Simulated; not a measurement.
# S4SbCu3, r2SCAN: a self-consistent calculation at fixed positions

Program: an electronic-structure code (development build), plane waves with its own PAW datasets. The cell is strained, with displaced atoms. It was generated, and needn't be a real material.

## Input

Lengths are in Å, energies in eV and positions fractional. Keys for the starting density, mixing and convergence are left out.

```yaml
crystal:
  lattice:
    - [0.010565, 5.216662, -0.002478]
    - [5.219787, 0.010565, -0.000765]
    - [2.615939, 2.616087, -5.19644]
  atoms:
    - { symbol: S, position: [0.609227, 0.633895, 0.260101] }
    - { symbol: S, position: [0.361647, 0.860939, 0.767348] }
    - { symbol: S, position: [0.12783, 0.148668, 0.251448] }
    - { symbol: S, position: [0.871586, 0.361079, 0.757604] }
    - { symbol: Sb, position: [0.980863, 0.946183, 0.048442] }
    - { symbol: Cu, position: [0.225495, 0.714042, 0.488532] }
    - { symbol: Cu, position: [0.771672, 0.232949, 0.513929] }
    - { symbol: Cu, position: [0.511728, 0.493336, 0.004086] }
kpoints:
  mp_grid: { grid: [4, 4, 4], shift: [0.0, 0.0, 0.0] }
magnetization:
  spin_polarized: false
scf:
  occupations: { method: fermi_dirac, width: 0.0167 }
  lower_state_search: "off"
hamiltonian:
  pseudopotentials: { kind: paw }
  xc: r2scan
basis:
  ecutwfc: 500
```

## Result

- Free energy: -30016.7947 eV per cell, -3752.0993 eV per atom (its zero depends on the PAW datasets)
- Energy extrapolated to zero smearing: -30016.7947 eV per cell
- Valence electrons: 96
- k-points at the start of the run: 36
- Spin: not polarised

Electrons near each atom are the smooth valence density's integral over a sphere (radii in Å: S 1.32, Sb 1.40, Cu 1.40). The spheres may overlap, only waves up to 11 Å⁻¹ are summed, and the values aren't ionic charges.

| Atom | Electrons |
|---|---|
| S 1 | 5.92 |
| S 2 | 5.58 |
| S 3 | 5.70 |
| S 4 | 5.71 |
| Sb 5 | 13.66 |
| Cu 6 | 18.97 |
| Cu 7 | 18.96 |
| Cu 8 | 18.97 |

Long-wave Fourier components of the smooth valence density, as the integral over the cell of the density times exp(-iG·r), in electrons:

| h k l | d, Å | Re | Im |
|---|---|---|---|
| 0 0 1 | 5.195 | -5.19 | -3.72 |
| 0 1 1 | 4.665 | -0.63 | 1.16 |
| 1 0 1 | 4.664 | -13.1 | -0.25 |
| 0 1 0 | 4.664 | -8.23 | 2.49 |
| 1 0 0 | 4.660 | -0.62 | 2.11 |
| 1 1 1 | 3.697 | -4.15 | -3.28 |
| 1 -1 0 | 3.682 | -5.62 | 2.17 |
| 1 1 2 | 3.014 | 51.1 | 12.4 |
| 1 1 0 | 3.011 | 51.1 | -2.12 |
| 1 -1 1 | 3.005 | 50.4 | -21.7 |
| 1 -1 -1 | 3.003 | 51.0 | 5.53 |
| 1 0 2 | 2.886 | 1.98 | -2.41 |
| 0 1 2 | 2.886 | -12.6 | -2.88 |
| 0 1 -1 | 2.885 | -7.84 | 3.93 |

This state isn't known to be the ground state.
